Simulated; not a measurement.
# CdK4P2, r2SCAN: a self-consistent calculation at fixed positions

Program: an electronic-structure code (development build), plane waves with its own PAW datasets. The cell is a known structure type with other elements put in, at an estimated volume, with no exact symmetry. It was generated, and needn't be a real material.

## Input

Lengths are in Å, energies in eV and positions fractional. Keys for the starting density, mixing and convergence are left out.

```yaml
crystal:
  lattice:
    - [3.04122993, 5.65602295, -0.09016025]
    - [-3.27914554, 5.79338293, -0.00773372]
    - [-3.33034638, 1.88742479, 10.70336546]
  atoms:
    - { symbol: Cd, position: [0.021895, 0.036688, 0.014316] }
    - { symbol: K, position: [0.378299, 0.220319, 0.178827] }
    - { symbol: K, position: [0.624555, 0.796469, 0.831558] }
    - { symbol: P, position: [0.101064, 0.772519, 0.259118] }
    - { symbol: P, position: [0.891923, 0.233241, 0.721989] }
    - { symbol: K, position: [0.20133, 0.592336, 0.641825] }
    - { symbol: K, position: [0.790599, 0.393735, 0.399975] }
kpoints:
  mp_grid: { grid: [4, 4, 2], shift: [0.0, 0.0, 0.0] }
magnetization:
  spin_polarized: false
scf:
  occupations: { method: fermi_dirac }
  lower_state_search: "off"
hamiltonian:
  pseudopotentials: { kind: paw }
  xc: r2scan
basis:
  ecutwfc: 500
```

## Result

- Free energy: -15957.0510 eV per cell, -2279.5787 eV per atom (its zero depends on the PAW datasets)
- Energy extrapolated to zero smearing: -15957.0385 eV per cell
- Valence electrons: 66
- k-points at the start of the run: 20
- Spin: not polarised

Electrons near each atom are the smooth valence density's integral over a sphere (radii in Å: Cd 1.40, K 1.40, P 1.39). The spheres may overlap, only waves up to 11 Å⁻¹ are summed, and the values aren't ionic charges.

| Atom | Electrons |
|---|---|
| Cd 1 | 18.57 |
| K 2 | 7.79 |
| K 3 | 7.78 |
| P 4 | 4.07 |
| P 5 | 4.02 |
| K 6 | 7.78 |
| K 7 | 7.78 |

Long-wave Fourier components of the smooth valence density, as the integral over the cell of the density times exp(-iG·r), in electrons:

| h k l | d, Å | Re | Im |
|---|---|---|---|
| 0 0 1 | 10.675 | 13.8 | -0.43 |
| 1 1 0 | 5.648 | 14.9 | -5.28 |
| 0 1 1 | 5.560 | 16.5 | -4.53 |
| 1 1 1 | 5.357 | 9.00 | -6.67 |
| 0 0 2 | 5.337 | 1.69 | -3.75 |
| 1 0 0 | 5.328 | 17.2 | -2.04 |
| 0 1 0 | 5.289 | 9.73 | -4.63 |
| 1 0 -1 | 5.192 | 13.3 | -2.77 |
| 1 1 -1 | 4.694 | 4.21 | -2.82 |
| 0 1 2 | 4.637 | 7.56 | -6.92 |
| 1 0 1 | 4.432 | 4.92 | -4.15 |
| 1 1 2 | 4.229 | 32.0 | -12.8 |
| 1 0 -2 | 4.206 | 34.7 | 5.43 |
| 0 1 -1 | 4.199 | 34.3 | 0.17 |

This state isn't known to be the ground state.
